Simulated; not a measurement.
# Ca2BiN3, LDA: a self-consistent calculation at fixed positions

Program: an electronic-structure code (development build), plane waves with its own PAW datasets. The cell is a known structure type with other elements put in, at an estimated volume, with no exact symmetry. It was generated, and needn't be a real material.

## Input

Lengths are in Å, energies in eV and positions fractional. Keys for the starting density, mixing and convergence are left out.

```yaml
crystal:
  lattice:
    - [0.0333581, 0.01400453, 3.48015353]
    - [-0.01264747, -4.0777789, -0.01623956]
    - [6.54607854, 2.05236729, -1.66931897]
  atoms:
    - { symbol: Ca, position: [0.647418, 0.163399, 0.298701] }
    - { symbol: Ca, position: [0.338918, 0.841168, 0.694775] }
    - { symbol: Bi, position: [0.010796, 0.512512, 0.996302] }
    - { symbol: "N", position: [0.829256, 0.336727, 0.681342] }
    - { symbol: "N", position: [0.147189, 0.660767, 0.311238] }
    - { symbol: "N", position: [0.986854, 0.999142, 0.001707] }
kpoints:
  mp_grid: { grid: [5, 5, 3], shift: [0.5, 0.5, 0.5] }
magnetization:
  spin_polarized: false
scf:
  occupations: { method: fermi_dirac }
  lower_state_search: "off"
hamiltonian:
  pseudopotentials: { kind: paw }
  xc: lda
basis:
  ecutwfc: 420
```

## Result

- Free energy: -16752.6433 eV per cell, -2792.1072 eV per atom (its zero depends on the PAW datasets)
- Energy extrapolated to zero smearing: -16752.6126 eV per cell
- Valence electrons: 50
- k-points at the start of the run: 38
- Spin: not polarised

Electrons near each atom are the smooth valence density's integral over a sphere (radii in Å: Ca 1.40, Bi 1.40, N 1.02). The spheres may overlap, only waves up to 11 Å⁻¹ are summed, and the values aren't ionic charges.

| Atom | Electrons |
|---|---|
| Ca 1 | 8.53 |
| Ca 2 | 8.51 |
| Bi 3 | 13.46 |
| N 4 | 4.69 |
| N 5 | 4.70 |
| N 6 | 4.96 |

Long-wave Fourier components of the smooth valence density, as its integral over the cell times exp(-iG·r), in electrons:

| h k l | d, Å | Re | Im |
|---|---|---|---|
| 0 0 1 | 6.555 | 8.13 | 0.04 |
| 0 1 -1 | 3.900 | -1.71 | 0.84 |
| 0 1 0 | 3.887 | -2.73 | 0.64 |
| 1 0 0 | 3.379 | 9.70 | -0.28 |
| 1 0 -1 | 3.347 | 9.30 | -0.40 |
| 0 0 2 | 3.278 | -2.59 | -0.32 |
| 0 1 -2 | 2.990 | -7.94 | 1.39 |
| 0 1 1 | 2.972 | -8.31 | 0.55 |
| 1 0 1 | 2.748 | 14.1 | -0.07 |
| 1 0 -2 | 2.697 | 13.7 | -0.62 |
| 1 -1 0 | 2.657 | -19.8 | -0.79 |
| 1 1 -1 | 2.637 | -19.6 | 1.02 |
| 1 -1 1 | 2.479 | 1.36 | 0.38 |
| 1 1 0 | 2.455 | 2.81 | 1.45 |

This state isn't known to be the ground state.
